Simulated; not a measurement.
# F3KMnDyO2, a composed functional: a self-consistent calculation at fixed positions

Program: an electronic-structure code (development build), plane waves with its own PAW datasets. The cell is a stack of two films. It was generated, and needn't be a real material.

## Input

Lengths are in Å, energies in eV and positions fractional. Keys for the starting density, mixing and convergence are left out.

```yaml
crystal:
  lattice:
    - [4.042204, -0.001281, -0.012526]
    - [-0.001281, 3.904218, -0.054582]
    - [-0.023648, -0.103043, 7.536541]
  atoms:
    - { symbol: F, position: [0.779835, 0.422305, 0.148702] }
    - { symbol: F, position: [0.254855, 0.391945, 0.474309] }
    - { symbol: F, position: [0.773604, 0.961924, 0.457808] }
    - { symbol: K, position: [0.254336, 0.85704, 0.148246] }
    - { symbol: Mn, position: [0.685716, 0.47234, 0.454529] }
    - { symbol: Dy, position: [0.772319, 0.375161, 0.881601] }
    - { symbol: O, position: [0.777339, 0.901365, 0.744015] }
    - { symbol: O, position: [0.306507, 0.385109, 0.724824] }
kpoints:
  mp_grid: { grid: [5, 5, 3], shift: [0.0, 0.5, 0.0] }
magnetization:
  spin_polarized: false
scf:
  occupations: { method: fermi_dirac }
  lower_state_search: standard
hamiltonian:
  pseudopotentials: { kind: paw }
  xc: { exchange: r2scan, correlation: pbe }
basis:
  ecutwfc: 500
```

## Result

- Free energy: -19623.0696 eV per cell, -2452.8837 eV per atom (its zero depends on the PAW datasets)
- Energy extrapolated to zero smearing: -19622.8655 eV per cell
- Valence electrons: 77
- k-points at the start of the run: 38
- Spin: not polarised

Electrons near each atom are the smooth valence density's integral over a sphere (radii in Å: F 0.96, K 1.40, Mn 1.40, Dy 1.40, O 0.95). The spheres may overlap, only waves up to 11 Å⁻¹ are summed, and the values aren't ionic charges.

| Atom | Electrons |
|---|---|
| F 1 | 6.81 |
| F 2 | 6.77 |
| F 3 | 6.75 |
| K 4 | 7.85 |
| Mn 5 | 14.65 |
| Dy 6 | 18.14 |
| O 7 | 5.58 |
| O 8 | 5.51 |

Long-wave Fourier components of the smooth valence density, as its integral over the cell times exp(-iG·r), in electrons:

| h k l | d, Å | Re | Im |
|---|---|---|---|
| 0 0 1 | 7.534 | -5.71 | 5.51 |
| 1 0 0 | 4.042 | -1.79 | 25.7 |
| 0 1 0 | 3.903 | -21.9 | -13.2 |
| 0 0 2 | 3.767 | 8.18 | 12.4 |
| 1 0 -1 | 3.571 | 11.9 | 0.38 |
| 1 0 1 | 3.553 | -0.19 | 1.89 |
| 0 1 -1 | 3.506 | -5.87 | 0.81 |
| 0 1 1 | 3.427 | 8.98 | -4.09 |
| 1 -1 0 | 2.809 | -2.11 | -9.90 |
| 1 1 0 | 2.807 | 10.8 | -8.69 |
| 1 0 -2 | 2.764 | 15.8 | 8.15 |
| 0 1 -2 | 2.749 | -18.3 | 5.57 |
| 1 0 2 | 2.747 | -20.0 | 6.96 |
| 0 1 2 | 2.674 | 1.79 | -13.9 |

This state isn't known to be the ground state.
